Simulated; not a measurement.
# Au10Eu2PtCoF6, LDA: a self-consistent calculation at fixed positions

Program: an electronic-structure code (development build), plane waves with its own PAW datasets. The cell is a stack of two films. It was generated, and needn't be a real material.

## Input

Lengths are in Å, energies in eV and positions fractional. Keys for the starting density, mixing and convergence are left out.

```yaml
crystal:
  lattice:
    - [4.719942, 0.057102, 0.056017]
    - [-0.066771, -5.634474, 0.072629]
    - [0.164547, -0.18245, 14.56446]
  atoms:
    - { symbol: Au, position: [0.006906, 0.602218, 0.176949] }
    - { symbol: Au, position: [0.011543, 0.10065, 0.52436] }
    - { symbol: Au, position: [0.021191, 0.081741, 0.293746] }
    - { symbol: Au, position: [0.010579, 0.593358, 0.64029] }
    - { symbol: Eu, position: [0.011523, 0.08186, 0.057661] }
    - { symbol: Eu, position: [0.998722, 0.595147, 0.399865] }
    - { symbol: Au, position: [0.515284, 0.84018, 0.231611] }
    - { symbol: Au, position: [0.51258, 0.355786, 0.57892] }
    - { symbol: Au, position: [0.517655, 0.368606, 0.241992] }
    - { symbol: Au, position: [0.498978, 0.854104, 0.579982] }
    - { symbol: Au, position: [0.543463, 0.606175, 0.056495] }
    - { symbol: Au, position: [0.511881, 0.116385, 0.410987] }
    - { symbol: Pt, position: [0.711063, 0.329906, 0.817312] }
    - { symbol: Co, position: [0.188605, 0.83918, 0.812059] }
    - { symbol: F, position: [0.007226, 0.125749, 0.775811] }
    - { symbol: F, position: [0.513036, 0.030461, 0.837525] }
    - { symbol: F, position: [0.036567, 0.83566, 0.957098] }
    - { symbol: F, position: [0.409028, 0.512723, 0.853787] }
    - { symbol: F, position: [0.87062, 0.614352, 0.779923] }
    - { symbol: F, position: [0.809207, 0.366976, 0.948282] }
kpoints:
  mp_grid: { grid: [4, 3, 2], shift: [0.5, 0.5, 0.0] }
magnetization:
  spin_polarized: false
scf:
  occupations: { method: fermi_dirac, width: 0.1488 }
  lower_state_search: "off"
hamiltonian:
  pseudopotentials: { kind: paw }
  xc: lda
basis:
  ecutwfc: 420
```

## Result

- Free energy: -167834.1495 eV per cell, -8391.7075 eV per atom (its zero depends on the PAW datasets)
- Energy extrapolated to zero smearing: -167832.3238 eV per cell
- Valence electrons: 301
- k-points at the start of the run: 12
- Spin: not polarised

Electrons near each atom are the smooth valence density's integral over a sphere (radii in Å: Au 1.40, Eu 1.40, Pt 1.40, Co 1.39, F 0.96). The spheres may overlap, only waves up to 11 Å⁻¹ are summed, and the values aren't ionic charges.

| Atom | Electrons |
|---|---|
| Au 1 | 17.81 |
| Au 2 | 17.75 |
| Au 3 | 17.77 |
| Au 4 | 17.76 |
| Eu 5 | 14.76 |
| Eu 6 | 14.59 |
| Au 7 | 17.82 |
| Au 8 | 17.76 |
| Au 9 | 17.83 |
| Au 10 | 17.76 |
| Au 11 | 17.66 |
| Au 12 | 17.78 |
| Pt 13 | 17.88 |
| Co 14 | 16.58 |
| F 15 | 6.72 |
| F 16 | 6.74 |
| F 17 | 6.68 |
| F 18 | 6.73 |
| F 19 | 6.83 |
| F 20 | 6.69 |

Long-wave Fourier components of the smooth valence density, as its integral over the cell times exp(-iG·r), in electrons:

| h k l | d, Å | Re | Im |
|---|---|---|---|
| 0 0 1 | 14.558 | -15.7 | -7.78 |
| 0 0 2 | 7.279 | -19.4 | -5.40 |
| 0 1 0 | 5.632 | -2.44 | 2.58 |
| 0 1 1 | 5.299 | -18.5 | 10.2 |
| 0 1 -1 | 5.207 | -14.9 | 24.3 |
| 0 0 3 | 4.853 | -32.8 | 27.9 |
| 1 0 0 | 4.718 | 5.17 | 9.97 |
| 1 0 1 | 4.520 | 6.47 | 14.6 |
| 0 1 2 | 4.511 | 34.6 | 14.6 |
| 1 0 -1 | 4.457 | 7.43 | -0.97 |
| 0 1 -2 | 4.400 | -13.4 | -32.8 |
| 1 0 2 | 4.002 | -2.12 | 7.48 |
| 1 0 -2 | 3.917 | -1.28 | -2.22 |
| 0 1 3 | 3.724 | -2.86 | 1.36 |

This state isn't known to be the ground state.
